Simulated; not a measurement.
# Si8Tb4, r2SCAN: a self-consistent calculation at fixed positions

Program: an electronic-structure code (development build), plane waves with its own PAW datasets. The cell is a known structure type with other elements put in, at an estimated volume. It was generated, and needn't be a real material.

## Input

Lengths are in Å, energies in eV and positions fractional. Keys for the starting density, mixing and convergence are left out.

```yaml
crystal:
  lattice:
    - [4.11534743, 4.11534743, 0.0]
    - [6.17302064, 2.05767321, -6.85230976]
    - [2.05767321, 6.17302064, -6.85230976]
  atoms:
    - { symbol: Si, position: [0.3334, 0.0833, 0.0833], spin: 0.0 }
    - { symbol: Si, position: [0.8334, 0.5833, 0.5833], spin: 0.0 }
    - { symbol: Si, position: [0.0834, 0.5833, 0.0833], spin: 0.0 }
    - { symbol: Si, position: [0.5834, 0.0833, 0.5833], spin: 0.0 }
    - { symbol: Si, position: [0.4166, 0.4167, 0.9167], spin: 0.0 }
    - { symbol: Si, position: [0.9166, 0.9167, 0.4167], spin: 0.0 }
    - { symbol: Si, position: [0.1666, 0.4167, 0.4167], spin: 0.0 }
    - { symbol: Si, position: [0.6666, 0.9167, 0.9167], spin: 0.0 }
    - { symbol: Tb, position: [0.0, 0.0, 0.0], spin: 6.0 }
    - { symbol: Tb, position: [0.5, 0.5, 0.5], spin: -6.0 }
    - { symbol: Tb, position: [0.25, 0.0, 0.5], spin: 6.0 }
    - { symbol: Tb, position: [0.75, 0.5, 0.0], spin: -6.0 }
kpoints:
  mp_grid: { grid: [4, 4, 4], shift: [0.5, 0.0, 0.0] }
magnetization:
  spin_polarized: true
scf:
  occupations: { method: fermi_dirac }
hamiltonian:
  pseudopotentials: { kind: paw }
  xc: r2scan
basis:
  ecutwfc: 500
```

## Result

- Free energy: -44947.4912 eV per cell, -3745.6243 eV per atom (its zero depends on the PAW datasets)
- Energy extrapolated to zero smearing: -44947.3564 eV per cell
- Valence electrons: 108
- k-points at the start of the run: 32 (the crystal's symmetry wasn't imposed)
- Spin: collinear
- Total spin moment of the cell: about 0.0 μB

Electrons near each atom are the smooth valence density's integral over a sphere (radii in Å: Si 1.40, Tb 1.40). The spheres may overlap, only waves up to 11 Å⁻¹ are summed, and the values aren't ionic charges. The spin moments are the program's own, from other spheres that don't overlap.

| Atom | Electrons | Spin moment, μB |
|---|---|---|
| Si 1 | 3.68 | 0.00 |
| Si 2 | 3.68 | 0.00 |
| Si 3 | 3.68 | 0.00 |
| Si 4 | 3.68 | 0.00 |
| Si 5 | 3.68 | 0.00 |
| Si 6 | 3.68 | 0.00 |
| Si 7 | 3.68 | 0.00 |
| Si 8 | 3.68 | 0.00 |
| Tb 9 | 16.76 | 5.94 |
| Tb 10 | 16.76 | -5.94 |
| Tb 11 | 16.76 | 5.94 |
| Tb 12 | 16.76 | -5.94 |

Long-wave Fourier components of the smooth valence density, as its integral over the cell times exp(-iG·r), in electrons:

| h k l | d, Å | Re | Im |
|---|---|---|---|
| 1 0 1 | 3.942 | 20.8 | 20.8 |
| 1 1 0 | 3.942 | 20.8 | -20.8 |
| 1 1 2 | 3.942 | 20.8 | -20.8 |
| 1 2 1 | 3.942 | 20.8 | 20.8 |
| 0 2 2 | 3.426 | 44.5 | 0.00 |
| 1 0 -1 | 3.058 | 23.2 | 23.2 |
| 1 -1 0 | 3.058 | 23.2 | -23.2 |
| 1 2 3 | 3.058 | 23.2 | 23.2 |
| 1 3 2 | 3.058 | 23.2 | -23.2 |
| 2 1 1 | 2.679 | 44.6 | 0.00 |
| 0 0 2 | 2.679 | 44.6 | 0.00 |
| 0 2 0 | 2.679 | 44.6 | 0.00 |
| 2 3 3 | 2.679 | 44.6 | 0.00 |
| 1 -1 -2 | 2.281 | 18.9 | -18.9 |

This state isn't known to be the ground state. An open f shell has many self-consistent states, and a run often ends in a higher one.
